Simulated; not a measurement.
# Mo2Cl9Br, r2SCAN: a self-consistent calculation at fixed positions

Program: an electronic-structure code (development build), plane waves with its own PAW datasets. The cell is a crystal's, with a point defect. It was generated, and needn't be a real material.

## Input

Lengths are in Å, energies in eV and positions fractional. Keys for the starting density, mixing and convergence are left out.

```yaml
crystal:
  lattice:
    - [3.814521, -0.899416, 5.073128]
    - [-2.867797, 8.683283, -0.019506]
    - [-2.856492, -0.927613, 5.078852]
  atoms:
    - { symbol: Mo, position: [0.707679, 0.730409, 0.918426] }
    - { symbol: Mo, position: [0.295845, 0.279855, 0.099508] }
    - { symbol: Cl, position: [0.301989, 0.536577, 0.255787] }
    - { symbol: Cl, position: [0.701053, 0.457531, 0.750407] }
    - { symbol: Cl, position: [0.862667, 0.633759, 0.154657] }
    - { symbol: Cl, position: [0.141962, 0.371869, 0.879243] }
    - { symbol: Br, position: [0.502534, 0.736597, 0.703734] }
    - { symbol: Cl, position: [0.495771, 0.259089, 0.315555] }
    - { symbol: Cl, position: [0.077679, 0.823581, 0.57336] }
    - { symbol: Cl, position: [0.911945, 0.158479, 0.432531] }
    - { symbol: Cl, position: [0.689251, 0.934491, 0.05954] }
    - { symbol: Cl, position: [0.341423, 0.07477, 0.936123] }
kpoints:
  mp_grid: { grid: [4, 2, 4], shift: [0.0, 0.5, 0.5] }
magnetization:
  spin_polarized: false
scf:
  occupations: { method: gaussian, width: 0.1014 }
  lower_state_search: "off"
hamiltonian:
  pseudopotentials: { kind: paw }
  xc: r2scan
basis:
  ecutwfc: 500
```

## Result

- Free energy: -22489.7347 eV per cell, -1874.1446 eV per atom (its zero depends on the PAW datasets)
- Energy extrapolated to zero smearing: -22489.6944 eV per cell
- Valence electrons: 98
- k-points at the start of the run: 16
- Spin: not polarised

Electrons near each atom are the smooth valence density's integral over a sphere (radii in Å: Mo 1.40, Cl 1.28, Br 1.40). The spheres may overlap, only waves up to 11 Å⁻¹ are summed, and the values aren't ionic charges.

| Atom | Electrons |
|---|---|
| Mo 1 | 13.06 |
| Mo 2 | 12.87 |
| Cl 3 | 6.25 |
| Cl 4 | 6.23 |
| Cl 5 | 6.21 |
| Cl 6 | 6.26 |
| Br 7 | 6.29 |
| Cl 8 | 6.28 |
| Cl 9 | 6.23 |
| Cl 10 | 6.21 |
| Cl 11 | 6.39 |
| Cl 12 | 6.31 |

Long-wave Fourier components of the smooth valence density, as its integral over the cell times exp(-iG·r), in electrons:

| h k l | d, Å | Re | Im |
|---|---|---|---|
| 0 1 0 | 8.553 | -8.13 | -0.14 |
| 1 -1 0 | 5.580 | 25.3 | 0.01 |
| 1 0 0 | 5.455 | -8.57 | 0.80 |
| 0 0 1 | 5.302 | 22.1 | -1.60 |
| 1 0 1 | 5.074 | -19.5 | 0.18 |
| 0 1 1 | 4.858 | -17.5 | 1.27 |
| 1 -1 1 | 4.756 | 18.0 | 0.01 |
| 0 2 0 | 4.277 | -19.0 | 0.42 |
| 0 1 -1 | 4.222 | 10.6 | -0.25 |
| 1 -2 0 | 4.154 | -2.33 | 0.09 |
| 1 1 1 | 4.055 | -14.9 | 1.14 |
| 1 1 0 | 4.002 | -20.4 | 3.23 |
| 0 2 1 | 3.615 | -10.4 | 2.34 |
| 1 -2 1 | 3.605 | 13.0 | -0.82 |

This state isn't known to be the ground state.
